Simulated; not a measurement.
# Be4Eu2Te4, PBE: a self-consistent calculation at fixed positions

Program: an electronic-structure code (development build), plane waves with its own PAW datasets. The cell is a slab in vacuum. It was generated, and needn't be a real material.

## Input

Lengths are in Å, energies in eV and positions fractional. Keys for the starting density, mixing and convergence are left out.

```yaml
crystal:
  lattice:
    - [6.831395, 0.0, 0.0]
    - [-2.557682, 10.931373, 0.0]
    - [0.0, 0.0, 11.87363]
  atoms:
    - { symbol: Be, position: [0.174351, 0.448286, 0.170438] }
    - { symbol: Be, position: [0.008843, 0.83934, 0.10589] }
    - { symbol: Be, position: [0.500309, 0.086219, 0.113088] }
    - { symbol: Be, position: [0.672079, 0.701983, 0.171162] }
    - { symbol: Eu, position: [0.015714, 0.132941, 0.202117] }
    - { symbol: Eu, position: [0.663071, 0.407925, 0.079083] }
    - { symbol: Te, position: [0.815343, 0.707418, 0.013855] }
    - { symbol: Te, position: [0.414284, 0.59031, 0.222641] }
    - { symbol: Te, position: [0.141875, 0.376979, 0.020441] }
    - { symbol: Te, position: [0.259576, 0.952217, 0.058412] }
kpoints:
  mp_grid: { grid: [3, 2, 1], shift: [0.5, 0.5, 0.0] }
magnetization:
  spin_polarized: false
scf:
  occupations: { method: fermi_dirac }
  lower_state_search: "off"
hamiltonian:
  pseudopotentials: { kind: paw }
  xc: pbe
basis:
  ecutwfc: 420
```

## Result

- Free energy: -45803.7801 eV per cell, -4580.3780 eV per atom (its zero depends on the PAW datasets)
- Energy extrapolated to zero smearing: -45802.7649 eV per cell
- Valence electrons: 106
- k-points at the start of the run: 3
- Spin: not polarised

Electrons near each atom are the smooth valence density's integral over a sphere (radii in Å: Be 1.31, Eu 1.40, Te 1.40). The spheres may overlap, only waves up to 11 Å⁻¹ are summed, and the values aren't ionic charges.

| Atom | Electrons |
|---|---|
| Be 1 | 2.53 |
| Be 2 | 2.55 |
| Be 3 | 1.74 |
| Be 4 | 2.35 |
| Eu 5 | 14.67 |
| Eu 6 | 14.66 |
| Te 7 | 14.41 |
| Te 8 | 14.44 |
| Te 9 | 14.33 |
| Te 10 | 14.48 |

Long-wave Fourier components of the smooth valence density, as its integral over the cell times exp(-iG·r), in electrons:

| h k l | d, Å | Re | Im |
|---|---|---|---|
| 0 0 1 | 11.874 | 71.3 | -52.6 |
| 0 1 0 | 10.931 | -15.7 | -1.88 |
| 0 1 1 | 8.042 | -14.8 | 5.12 |
| 0 1 -1 | 8.042 | -6.29 | -6.09 |
| 1 0 0 | 6.652 | 8.39 | -8.53 |
| 1 -1 0 | 6.362 | 24.3 | -0.30 |
| 0 0 2 | 5.937 | 19.1 | -45.1 |
| 1 0 1 | 5.803 | 1.51 | -1.32 |
| 1 0 -1 | 5.803 | 16.7 | -2.64 |
| 1 -1 1 | 5.608 | 22.0 | -30.2 |
| 1 -1 -1 | 5.608 | 0.42 | 0.70 |
| 0 2 0 | 5.466 | 9.56 | 0.96 |
| 0 1 2 | 5.217 | -11.5 | 5.96 |
| 0 1 -2 | 5.217 | 0.91 | 1.69 |

This state isn't known to be the ground state.
